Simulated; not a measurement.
# Rh6P4Mg, LDA: a self-consistent calculation at fixed positions

Program: an electronic-structure code (development build), plane waves with its own PAW datasets. The cell is strained, with displaced atoms. It was generated, and needn't be a real material.

## Input

Lengths are in Å, energies in eV and positions fractional. Keys for the starting density, mixing and convergence are left out.

```yaml
crystal:
  lattice:
    - [3.501489, 5.923868, 0.040016]
    - [-3.457943, 5.898726, 0.069158]
    - [-0.01459, 0.031556, 3.488492]
  atoms:
    - { symbol: Rh, position: [0.193787, 0.619862, 0.44338] }
    - { symbol: Rh, position: [0.574045, 0.178941, 0.461031] }
    - { symbol: Rh, position: [0.175623, 0.152544, 0.45932] }
    - { symbol: Rh, position: [0.475886, 0.963265, 0.005021] }
    - { symbol: Rh, position: [0.955754, 0.495336, 0.027048] }
    - { symbol: Rh, position: [0.50812, 0.52345, 0.046087] }
    - { symbol: P, position: [0.300707, 0.357642, 0.994895] }
    - { symbol: Mg, position: [0.011481, 0.014391, 0.047573] }
    - { symbol: P, position: [0.798, 0.340526, 0.454121] }
    - { symbol: P, position: [0.340283, 0.819097, 0.576865] }
    - { symbol: P, position: [0.817558, 0.768968, 0.460177] }
kpoints:
  mp_grid: { grid: [3, 3, 5], shift: [0.5, 0.5, 0.0] }
magnetization:
  spin_polarized: false
scf:
  occupations: { method: fermi_dirac }
  lower_state_search: "off"
hamiltonian:
  pseudopotentials: { kind: paw }
  xc: lda
basis:
  ecutwfc: 420
```

## Result

- Free energy: -42481.4051 eV per cell, -3861.9459 eV per atom (its zero depends on the PAW datasets)
- Energy extrapolated to zero smearing: -42481.3190 eV per cell
- Valence electrons: 132
- k-points at the start of the run: 23
- Spin: not polarised

Electrons near each atom are the smooth valence density's integral over a sphere (radii in Å: Rh 1.40, P 1.39, Mg 1.40). The spheres may overlap, only waves up to 11 Å⁻¹ are summed, and the values aren't ionic charges.

| Atom | Electrons |
|---|---|
| Rh 1 | 17.16 |
| Rh 2 | 16.77 |
| Rh 3 | 17.24 |
| Rh 4 | 16.84 |
| Rh 5 | 16.96 |
| Rh 6 | 16.91 |
| P 7 | 6.11 |
| Mg 8 | 9.45 |
| P 9 | 5.30 |
| P 10 | 6.08 |
| P 11 | 4.97 |

Long-wave Fourier components of the smooth valence density, as its integral over the cell times exp(-iG·r), in electrons:

| h k l | d, Å | Re | Im |
|---|---|---|---|
| 1 0 0 | 6.017 | -8.51 | -18.5 |
| 0 1 0 | 5.978 | -4.52 | -10.1 |
| 1 1 0 | 5.910 | -6.42 | 0.05 |
| 0 0 1 | 3.488 | 3.83 | -18.4 |
| 1 -1 0 | 3.480 | -12.5 | -4.66 |
| 2 1 0 | 3.440 | -9.33 | -10.0 |
| 1 2 0 | 3.418 | -13.3 | -4.21 |
| 0 1 1 | 3.034 | -10.4 | 14.0 |
| 1 1 1 | 3.028 | -1.56 | -20.5 |
| 1 0 1 | 3.020 | -6.53 | 10.3 |
| 1 0 -1 | 3.015 | -1.11 | 13.3 |
| 2 0 0 | 3.008 | 24.2 | -12.6 |
| 0 1 -1 | 2.991 | -5.32 | 7.90 |
| 0 2 0 | 2.989 | 23.9 | -23.1 |

This state isn't known to be the ground state.
